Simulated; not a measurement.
# GaPt2Tb2, LDA: a self-consistent calculation at fixed positions

Program: an electronic-structure code (development build), plane waves with its own PAW datasets. The system is an isolated atom, molecule or cluster in a periodic box.

## Input

Lengths are in Å, energies in eV and positions fractional. Keys for the starting density, mixing and convergence are left out.

```yaml
crystal:
  lattice:
    - [12.185167, 0.0, 0.0]
    - [0.0, 14.337384, 0.0]
    - [0.0, 0.0, 14.302543]
  atoms:
    - { symbol: Ga, position: [0.585131037, 0.515857802, 0.470347692] }
    - { symbol: Pt, position: [0.594436147, 0.655316251, 0.576005215] }
    - { symbol: Tb, position: [0.458411731, 0.534639327, 0.654476598], spin: 6 }
    - { symbol: Pt, position: [0.405563853, 0.417969341, 0.499500798] }
    - { symbol: Tb, position: [0.542728276, 0.344683749, 0.345523402], spin: 6 }
kpoints:
  mp_grid: { grid: [1, 1, 1], shift: [0.0, 0.0, 0.0] }
magnetization:
  spin_polarized: true
scf:
  occupations: { method: fermi_dirac }
hamiltonian:
  pseudopotentials: { kind: paw }
  xc: lda
total_charge: -1
basis:
  ecutwfc: 420
```

## Result

- Free energy: -47658.6372 eV per cell, -9531.7274 eV per atom (its zero depends on the PAW datasets)
- Energy extrapolated to zero smearing: -47658.2253 eV per cell
- Valence electrons: 88
- k-points at the start of the run: 1
- Spin: collinear
- Total spin moment of the cell: about 11.8 μB

Electrons near each atom are the smooth valence density's integral over a sphere (radii in Å: Ga 1.40, Pt 1.40, Tb 1.40). The spheres may overlap, only waves up to 11 Å⁻¹ are summed, and the values aren't ionic charges. The spin moments are the program's own, from other spheres that don't overlap.

| Atom | Electrons | Spin moment, μB |
|---|---|---|
| Ga 1 | 11.92 | 0.00 |
| Pt 2 | 16.88 | 0.00 |
| Tb 3 | 16.81 | 5.60 |
| Pt 4 | 16.85 | 0.00 |
| Tb 5 | 16.67 | 5.47 |

Long-wave Fourier components of the smooth valence density, as its integral over the cell times exp(-iG·r), in electrons:

| h k l | d, Å | Re | Im |
|---|---|---|---|
| 0 1 0 | 14.337 | -66.6 | -4.10 |
| 0 0 1 | 14.303 | -67.1 | 5.65 |
| 1 0 0 | 12.185 | -75.4 | 6.66 |
| 0 1 1 | 10.126 | 29.6 | -7.46 |
| 0 1 -1 | 10.126 | 73.4 | 8.93 |
| 1 1 0 | 9.285 | 48.7 | 3.05 |
| 1 -1 0 | 9.285 | 65.8 | -6.10 |
| 1 0 1 | 9.275 | 61.1 | -9.74 |
| 1 0 -1 | 9.275 | 52.5 | -0.68 |
| 1 1 1 | 7.788 | -19.1 | 1.77 |
| 1 1 -1 | 7.788 | -49.3 | -1.19 |
| 1 -1 1 | 7.788 | -77.0 | 16.0 |
| 1 -1 -1 | 7.788 | -29.5 | -10.3 |
| 0 2 0 | 7.169 | 23.1 | 5.01 |

This state isn't known to be the ground state.
